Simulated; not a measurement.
# Li4Co2Sn2S8, a composed functional: a self-consistent calculation at fixed positions

Program: an electronic-structure code (development build), plane waves with its own PAW datasets. The cell is strained, with displaced atoms. It was generated, and needn't be a real material.

## Input

Lengths are in Å, energies in eV and positions fractional. Keys for the starting density, mixing and convergence are left out.

```yaml
crystal:
  lattice:
    - [6.654597, -0.015101, -0.026417]
    - [-0.015994, 6.837661, 0.049597]
    - [-0.031328, 0.058614, 8.207116]
  atoms:
    - { symbol: Li, position: [0.275201, 0.164787, 0.45704] }
    - { symbol: Li, position: [0.796364, 0.865844, 0.958707] }
    - { symbol: Li, position: [0.294275, 0.637653, 0.221836] }
    - { symbol: Li, position: [0.807379, 0.342403, 0.706981] }
    - { symbol: Co, position: [0.794453, 0.279957, 0.213364] }
    - { symbol: Co, position: [0.31766, 0.670222, 0.719657] }
    - { symbol: Sn, position: [0.333762, 0.160499, 0.953365] }
    - { symbol: Sn, position: [0.779939, 0.813642, 0.44402] }
    - { symbol: S, position: [0.408871, 0.295579, 0.213829] }
    - { symbol: S, position: [0.918743, 0.663912, 0.695862] }
    - { symbol: S, position: [0.90798, 0.197055, 0.957107] }
    - { symbol: S, position: [0.398209, 0.825713, 0.477067] }
    - { symbol: S, position: [0.447426, 0.860109, 0.94914] }
    - { symbol: S, position: [0.909303, 0.15461, 0.464032] }
    - { symbol: S, position: [0.420329, 0.319822, 0.713732] }
    - { symbol: S, position: [0.949785, 0.645018, 0.230294] }
kpoints:
  mp_grid: { grid: [3, 3, 3], shift: [0.0, 0.5, 0.5] }
magnetization:
  spin_polarized: false
scf:
  occupations: { method: gaussian, width: 0.2118 }
  lower_state_search: "off"
hamiltonian:
  pseudopotentials: { kind: paw }
  xc: { exchange: { b88: 0.88, pbe: 0.12 }, correlation: pbe }
basis:
  ecutwfc: 420
```

## Result

- Free energy: -30416.7930 eV per cell, -1901.0496 eV per atom (its zero depends on the PAW datasets)
- Energy extrapolated to zero smearing: -30416.4848 eV per cell
- Valence electrons: 122
- k-points at the start of the run: 14
- Spin: not polarised

Electrons near each atom are the smooth valence density's integral over a sphere (radii in Å: Li 1.40, Co 1.39, Sn 1.40, S 1.32). The spheres may overlap, only waves up to 11 Å⁻¹ are summed, and the values aren't ionic charges.

| Atom | Electrons |
|---|---|
| Li 1 | 2.80 |
| Li 2 | 2.72 |
| Li 3 | 2.72 |
| Li 4 | 2.87 |
| Co 5 | 16.21 |
| Co 6 | 16.18 |
| Sn 7 | 12.50 |
| Sn 8 | 12.26 |
| S 9 | 5.33 |
| S 10 | 5.26 |
| S 11 | 5.25 |
| S 12 | 5.26 |
| S 13 | 5.48 |
| S 14 | 5.31 |
| S 15 | 5.36 |
| S 16 | 5.27 |

Long-wave Fourier components of the smooth valence density, as its integral over the cell times exp(-iG·r), in electrons:

| h k l | d, Å | Re | Im |
|---|---|---|---|
| 0 0 1 | 8.206 | -0.81 | 0.27 |
| 0 1 0 | 6.837 | 1.41 | -2.97 |
| 1 0 0 | 6.654 | -5.14 | 1.85 |
| 0 1 1 | 5.290 | -16.1 | -25.8 |
| 0 1 -1 | 5.216 | 22.1 | -18.8 |
| 1 0 -1 | 5.188 | -33.3 | 2.76 |
| 1 0 1 | 5.149 | 21.7 | -21.6 |
| 1 -1 0 | 4.779 | -11.2 | 5.63 |
| 1 1 0 | 4.758 | 6.00 | 0.62 |
| 1 -1 -1 | 4.158 | -0.78 | -12.0 |
| 1 1 1 | 4.124 | -4.90 | -3.65 |
| 1 1 -1 | 4.108 | -0.30 | -6.41 |
| 0 0 2 | 4.103 | -10.3 | 0.97 |
| 1 -1 1 | 4.102 | -12.3 | -5.68 |

This state isn't known to be the ground state.
